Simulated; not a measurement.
# Rb2P10Si2C2, r2SCAN: a self-consistent calculation at fixed positions

Program: an electronic-structure code (development build), plane waves with its own PAW datasets. The cell is a known structure type with other elements put in, at an estimated volume. It was generated, and needn't be a real material.

## Input

Lengths are in Å, energies in eV and positions fractional. Keys for the starting density, mixing and convergence are left out.

```yaml
crystal:
  lattice:
    - [2.792183, 4.836203, 0.0]
    - [-2.792183, 4.836203, 0.0]
    - [0.0, 0.0, 11.408685]
  atoms:
    - { symbol: Rb, position: [0.0, 0.0, 0.0] }
    - { symbol: Rb, position: [0.0, 0.0, 0.5] }
    - { symbol: P, position: [0.3333, 0.3334, 0.435] }
    - { symbol: P, position: [0.6666, 0.6667, 0.935] }
    - { symbol: P, position: [0.3333, 0.3334, 0.065] }
    - { symbol: P, position: [0.6667, 0.6667, 0.565] }
    - { symbol: Si, position: [0.3333, 0.3334, 0.25] }
    - { symbol: Si, position: [0.6666, 0.6667, 0.75] }
    - { symbol: P, position: [0.811, 0.811, 0.25] }
    - { symbol: P, position: [0.189, 0.622, 0.75] }
    - { symbol: P, position: [0.378, 0.811, 0.25] }
    - { symbol: P, position: [0.189, 0.189, 0.75] }
    - { symbol: P, position: [0.811, 0.378, 0.25] }
    - { symbol: P, position: [0.622, 0.189, 0.75] }
    - { symbol: C, position: [0.6667, 0.6666, 0.25] }
    - { symbol: C, position: [0.3334, 0.3333, 0.75] }
kpoints:
  mp_grid: { grid: [4, 4, 2], shift: [0.0, 0.0, 0.5] }
magnetization:
  spin_polarized: false
scf:
  occupations: { method: methfessel_paxton, width: 0.1286 }
  lower_state_search: "off"
hamiltonian:
  pseudopotentials: { kind: paw }
  xc: r2scan
basis:
  ecutwfc: 500
```

## Result

- Free energy: -15900.3449 eV per cell, -993.7716 eV per atom (its zero depends on the PAW datasets)
- Energy extrapolated to zero smearing: -15900.3467 eV per cell
- Valence electrons: 84
- k-points at the start of the run: 16
- Spin: not polarised

Electrons near each atom are the smooth valence density's integral over a sphere (radii in Å: Rb 1.40, P 1.39, Si 1.40, C 1.06). The spheres may overlap, only waves up to 11 Å⁻¹ are summed, and the values aren't ionic charges.

| Atom | Electrons |
|---|---|
| Rb 1 | 7.54 |
| Rb 2 | 7.54 |
| P 3 | 4.31 |
| P 4 | 4.31 |
| P 5 | 4.31 |
| P 6 | 4.31 |
| Si 7 | 3.73 |
| Si 8 | 3.73 |
| P 9 | 5.71 |
| P 10 | 5.71 |
| P 11 | 5.71 |
| P 12 | 5.71 |
| P 13 | 5.71 |
| P 14 | 5.71 |
| C 15 | 5.82 |
| C 16 | 5.82 |

Long-wave Fourier components of the smooth valence density, as its integral over the cell times exp(-iG·r), in electrons:

| h k l | d, Å | Re | Im |
|---|---|---|---|
| 0 0 2 | 5.704 | -10.4 | 0.00 |
| 1 1 0 | 4.836 | 0.62 | 0.00 |
| 0 1 0 | 4.836 | 0.61 | 0.00 |
| 1 0 0 | 4.836 | 0.61 | 0.00 |
| 1 1 1 | 4.453 | -4.60 | 0.00 |
| 1 1 -1 | 4.453 | 4.61 | 0.00 |
| 0 1 1 | 4.453 | 4.60 | 0.00 |
| 0 1 -1 | 4.453 | -4.60 | 0.00 |
| 1 0 1 | 4.453 | 4.60 | 0.00 |
| 1 0 -1 | 4.453 | -4.61 | 0.00 |
| 1 1 2 | 3.689 | 11.4 | 0.00 |
| 1 1 -2 | 3.689 | 11.4 | 0.00 |
| 0 1 2 | 3.689 | 11.4 | 0.00 |
| 0 1 -2 | 3.689 | 11.4 | 0.00 |

This state isn't known to be the ground state.
